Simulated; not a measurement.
# CrO3K, r2SCAN +U: a self-consistent calculation at fixed positions

Program: an electronic-structure code (development build), plane waves with its own PAW datasets. The cell is a known structure type with other elements put in, at an estimated volume. It was generated, and needn't be a real material.

## Input

Lengths are in Å, energies in eV and positions fractional. Keys for the starting density, mixing and convergence are left out.

```yaml
crystal:
  lattice:
    - [3.79879372, 0.0, 0.0]
    - [0.0, 3.79879372, 0.0]
    - [0.0, 0.0, 3.79879372]
  atoms:
    - { symbol: Cr, position: [0.0, 0.0, 0.0], spin: 1.0 }
    - { symbol: O, position: [0.5, 0.0, 0.0] }
    - { symbol: O, position: [0.0, 0.5, 0.0] }
    - { symbol: O, position: [0.0, 0.0, 0.5] }
    - { symbol: K, position: [0.5, 0.5, 0.5] }
kpoints:
  mp_grid: { grid: [5, 5, 5], shift: [0.5, 0.5, 0.5] }
magnetization:
  spin_polarized: true
scf:
  occupations: { method: fermi_dirac }
hamiltonian:
  pseudopotentials: { kind: paw }
  xc: r2scan
  hubbard:
    projectors: all-electron-ortho-atomic
    sites: [{ species: Cr, l: d, u_eff: 5.81 }]
basis:
  ecutwfc: 500
```

## Result

- Free energy: -6626.9907 eV per cell, -1325.3981 eV per atom (its zero depends on the PAW datasets)
- Energy extrapolated to zero smearing: -6626.9191 eV per cell
- Valence electrons: 41
- k-points at the start of the run: 10
- Spin: collinear
- Total spin moment of the cell: about 1.0 μB

Electrons near each atom are the smooth valence density's integral over a sphere (radii in Å: Cr 1.40, O 0.95, K 1.40). The spheres may overlap, only waves up to 11 Å⁻¹ are summed, and the values aren't ionic charges. The spin moments are the program's own, from other spheres that don't overlap.

| Atom | Electrons | Spin moment, μB |
|---|---|---|
| Cr 1 | 14.66 | 2.15 |
| O 2 | 5.68 | -0.49 |
| O 3 | 5.68 | -0.49 |
| O 4 | 5.68 | -0.49 |
| K 5 | 7.99 | 0.00 |

Eigenvalues of the Hubbard occupation matrices (spin up; spin down):

- Cr 1 3d: 0.35 0.35 0.90 0.90 0.90; 0.09 0.09 0.09 0.25 0.25

Long-wave Fourier components of the smooth valence density, as its integral over the cell times exp(-iG·r), in electrons:

| h k l | d, Å | Re | Im |
|---|---|---|---|
| 0 0 1 | 3.799 | 9.35 | 0.00 |
| 0 1 0 | 3.799 | 9.35 | 0.00 |
| 1 0 0 | 3.799 | 9.35 | 0.00 |
| 0 1 1 | 2.686 | 8.88 | 0.00 |
| 0 1 -1 | 2.686 | 8.88 | 0.00 |
| 1 0 1 | 2.686 | 8.88 | 0.00 |
| 1 0 -1 | 2.686 | 8.88 | 0.00 |
| 1 1 0 | 2.686 | 8.88 | 0.00 |
| 1 -1 0 | 2.686 | 8.88 | 0.00 |
| 1 1 1 | 2.193 | -6.44 | 0.00 |
| 1 1 -1 | 2.193 | -6.44 | 0.00 |
| 1 -1 1 | 2.193 | -6.44 | 0.00 |
| 1 -1 -1 | 2.193 | -6.44 | 0.00 |
| 0 0 2 | 1.899 | 17.2 | 0.00 |

This state isn't known to be the ground state.
